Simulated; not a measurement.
# Cu4Cs4O4, PBE: a self-consistent calculation at fixed positions

Program: an electronic-structure code (development build), plane waves with its own PAW datasets. The cell is a known structure type with other elements put in, at an estimated volume. It was generated, and needn't be a real material.

## Input

Lengths are in Å, energies in eV and positions fractional. Keys for the starting density, mixing and convergence are left out.

```yaml
crystal:
  lattice:
    - [0.0, 0.0, 5.97111049]
    - [4.90109869, -4.90109869, 2.98555575]
    - [4.90109869, 4.90109869, -2.98555575]
  atoms:
    - { symbol: Cu, position: [0.1354, 0.0, 0.2708] }
    - { symbol: Cu, position: [0.1354, 0.7292, 0.0] }
    - { symbol: Cu, position: [0.8646, 0.0, 0.7292] }
    - { symbol: Cu, position: [0.8646, 0.2708, 0.0] }
    - { symbol: Cs, position: [0.1923, 0.3077, 0.6923] }
    - { symbol: Cs, position: [0.5, 0.3077, 0.3077] }
    - { symbol: Cs, position: [0.8077, 0.6923, 0.3077] }
    - { symbol: Cs, position: [0.5, 0.6923, 0.6923] }
    - { symbol: O, position: [0.0, 0.2697, 0.2697] }
    - { symbol: O, position: [0.2697, 0.7303, 0.2697] }
    - { symbol: O, position: [0.0, 0.7303, 0.7303] }
    - { symbol: O, position: [0.7303, 0.2697, 0.7303] }
kpoints:
  mp_grid: { grid: [4, 3, 3], shift: [0.0, 0.0, 0.0] }
magnetization:
  spin_polarized: true
scf:
  occupations: { method: tetrahedron }
hamiltonian:
  pseudopotentials: { kind: paw }
  xc: pbe
basis:
  ecutwfc: 420
```

## Result

- Free energy: -51454.7435 eV per cell, -4287.8953 eV per atom (its zero depends on the PAW datasets)
- Valence electrons: 136
- k-points at the start of the run: 14
- Spin: collinear, with every site's spin moment under 0.01 μB

Electrons near each atom are the smooth valence density's integral over a sphere (radii in Å: Cu 1.40, Cs 1.40, O 0.95). The spheres may overlap, only waves up to 11 Å⁻¹ are summed, and the values aren't ionic charges.

| Atom | Electrons |
|---|---|
| Cu 1 | 18.99 |
| Cu 2 | 18.99 |
| Cu 3 | 18.99 |
| Cu 4 | 18.99 |
| Cs 5 | 6.75 |
| Cs 6 | 6.75 |
| Cs 7 | 6.75 |
| Cs 8 | 6.75 |
| O 9 | 5.63 |
| O 10 | 5.63 |
| O 11 | 5.63 |
| O 12 | 5.63 |

Long-wave Fourier components of the smooth valence density, as the integral over the cell of the density times exp(-iG·r), in electrons:

| h k l | d, Å | Re | Im |
|---|---|---|---|
| 0 0 1 | 6.931 | 18.2 | 0.00 |
| 0 1 0 | 6.931 | 18.2 | 0.00 |
| 1 0 -1 | 5.099 | 47.4 | 0.00 |
| 1 1 0 | 5.099 | 47.4 | 0.00 |
| 1 0 0 | 5.099 | 47.4 | 0.00 |
| 1 1 -1 | 5.099 | 47.4 | 0.00 |
| 0 1 1 | 4.901 | -5.70 | 0.00 |
| 0 1 -1 | 4.901 | -5.70 | 0.00 |
| 1 0 -2 | 3.534 | -7.34 | 0.00 |
| 1 2 0 | 3.534 | -7.34 | 0.00 |
| 1 2 -1 | 3.534 | -7.34 | 0.00 |
| 1 1 1 | 3.534 | -7.34 | 0.00 |
| 1 1 -2 | 3.534 | -7.34 | 0.00 |
| 1 0 1 | 3.534 | -7.34 | 0.00 |

This state isn't known to be the ground state.
